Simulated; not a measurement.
# O4Na2Mn2, PBE +U: a self-consistent calculation at fixed positions

Program: an electronic-structure code (development build), plane waves with its own PAW datasets. The cell matches entry 1527918 of the Crystallography Open Database, at 0.961 times its volume per atom.

## Input

Lengths are in Å, energies in eV and positions fractional. Keys for the starting density, mixing and convergence are left out.

```yaml
crystal:
  lattice:
    - [5.5554602, 0.0, 0.0]
    - [4.99325355, -1.41106716, -5.24486755]
    - [4.99325355, 1.41106716, -5.24486755]
  atoms:
    - { symbol: O, position: [0.1755, 0.1025, 0.1025] }
    - { symbol: O, position: [0.6755, 0.6025, 0.6025] }
    - { symbol: O, position: [0.3245, 0.3975, 0.3975] }
    - { symbol: O, position: [0.8245, 0.8975, 0.8975] }
    - { symbol: Na, position: [0.25, 0.25, 0.25] }
    - { symbol: Na, position: [0.75, 0.75, 0.75] }
    - { symbol: Mn, position: [0.0, 0.0, 0.0], spin: 4.5 }
    - { symbol: Mn, position: [0.5, 0.5, 0.5], spin: -4.5 }
kpoints:
  mp_grid: { grid: [5, 7, 7], shift: [0.5, 0.0, 0.0] }
magnetization:
  spin_polarized: true
scf:
  occupations: { method: fermi_dirac, width: 0.0769 }
hamiltonian:
  pseudopotentials: { kind: paw }
  xc: pbe
  hubbard: { projectors: atomic, sites: [{ species: Mn, l: d, u_eff: 3.06 }] }
basis:
  ecutwfc: 420
```

## Result

- Free energy: -13040.4552 eV per cell, -1630.0569 eV per atom (its zero depends on the PAW datasets)
- Energy extrapolated to zero smearing: -13040.4552 eV per cell
- Valence electrons: 72
- k-points at the start of the run: 72
- Spin: collinear
- Total spin moment of the cell: about 0.0 μB

Electrons near each atom are the smooth valence density's integral over a sphere (radii in Å: O 0.95, Na 1.40, Mn 1.40). The spheres may overlap, only waves up to 11 Å⁻¹ are summed, and the values aren't ionic charges. The spin moments are the program's own, from other spheres that don't overlap.

| Atom | Electrons | Spin moment, μB |
|---|---|---|
| O 1 | 5.74 | 0.05 |
| O 2 | 5.74 | -0.05 |
| O 3 | 5.74 | -0.05 |
| O 4 | 5.74 | 0.05 |
| Na 5 | 8.63 | 0.00 |
| Na 6 | 8.63 | 0.00 |
| Mn 7 | 15.08 | 3.28 |
| Mn 8 | 15.08 | -3.28 |

Long-wave Fourier components of the smooth valence density, as its integral over the cell times exp(-iG·r), in electrons:

| h k l | d, Å | Re | Im |
|---|---|---|---|
| 0 1 1 | 5.245 | 16.1 | 0.00 |
| 2 2 2 | 2.762 | 7.76 | 0.00 |
| 0 2 2 | 2.622 | 17.5 | 0.00 |
| 2 1 1 | 2.559 | 15.8 | 0.00 |
| 1 0 1 | 2.471 | 3.12 | 0.00 |
| 1 1 0 | 2.471 | 3.12 | 0.00 |
| 1 1 2 | 2.418 | 14.7 | 0.00 |
| 1 2 1 | 2.418 | 14.7 | 0.00 |
| 2 3 3 | 2.343 | 43.5 | 0.00 |
| 1 0 -1 | 2.089 | 38.3 | 0.00 |
| 1 -1 0 | 2.089 | 38.3 | 0.00 |
| 2 0 0 | 2.012 | -2.73 | 0.00 |
| 1 3 2 | 1.995 | -0.20 | 0.00 |
| 1 2 3 | 1.995 | -0.20 | 0.00 |

This state isn't known to be the ground state.
